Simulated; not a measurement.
# Se4Cm2, a composed functional: a self-consistent calculation at fixed positions

Program: an electronic-structure code (development build), plane waves with its own PAW datasets. The cell is strained, with displaced atoms. It was generated, and needn't be a real material.

## Input

Lengths are in Å, energies in eV and positions fractional. Keys for the starting density, mixing and convergence are left out.

```yaml
crystal:
  lattice:
    - [4.152061, -0.08572, 0.028996]
    - [-0.08572, 4.101849, 0.017217]
    - [0.059245, 0.035177, 8.967196]
  atoms:
    - { symbol: Se, position: [0.998168, 0.981361, 0.012841] }
    - { symbol: Se, position: [0.492026, 0.528912, 0.005042] }
    - { symbol: Se, position: [0.518981, 0.022593, 0.626803] }
    - { symbol: Se, position: [0.00536, 0.495321, 0.379575] }
    - { symbol: Cm, position: [0.495256, 0.002259, 0.270115] }
    - { symbol: Cm, position: [0.006456, 0.470463, 0.73077] }
kpoints:
  mp_grid: { grid: [4, 5, 2], shift: [0.5, 0.5, 0.0] }
magnetization:
  spin_polarized: false
scf:
  occupations: { method: fermi_dirac }
  lower_state_search: "off"
hamiltonian:
  pseudopotentials: { kind: paw }
  xc:
    exchange: { pbe: { weight: 1.0, kappa: 1.162, mu: 0.2001 } }
    correlation: { pbe: { weight: 1.0, beta: 0.0434 } }
basis:
  ecutwfc: 420
```

## Result

- Free energy: -54245.6736 eV per cell, -9040.9456 eV per atom (its zero depends on the PAW datasets)
- Energy extrapolated to zero smearing: -54244.9660 eV per cell
- Valence electrons: 100
- k-points at the start of the run: 20
- Spin: not polarised

Electrons near each atom are the smooth valence density's integral over a sphere (radii in Å: Se 1.40, Cm 1.40). The spheres may overlap, only waves up to 11 Å⁻¹ are summed, and the values aren't ionic charges.

| Atom | Electrons |
|---|---|
| Se 1 | 14.89 |
| Se 2 | 14.88 |
| Se 3 | 15.02 |
| Se 4 | 15.00 |
| Cm 5 | 15.41 |
| Cm 6 | 15.40 |

Long-wave Fourier components of the smooth valence density, as its integral over the cell times exp(-iG·r), in electrons:

| h k l | d, Å | Re | Im |
|---|---|---|---|
| 0 0 1 | 8.966 | 4.53 | -1.27 |
| 0 0 2 | 4.483 | 1.25 | -2.85 |
| 1 0 0 | 4.149 | 0.09 | -0.27 |
| 0 1 0 | 4.099 | 0.22 | -0.91 |
| 1 0 1 | 3.785 | -1.61 | 4.21 |
| 1 0 -1 | 3.746 | 0.86 | -6.31 |
| 0 1 1 | 3.740 | 3.62 | -0.85 |
| 0 1 -1 | 3.716 | -2.73 | 11.6 |
| 1 0 2 | 3.066 | 2.43 | 16.4 |
| 0 1 2 | 3.038 | -2.35 | -13.1 |
| 1 0 -2 | 3.024 | -0.90 | -15.9 |
| 0 1 -2 | 3.012 | 0.28 | 23.3 |
| 0 0 3 | 2.989 | 43.1 | -4.56 |
| 1 -1 0 | 2.979 | -19.3 | 3.52 |

This state isn't known to be the ground state.
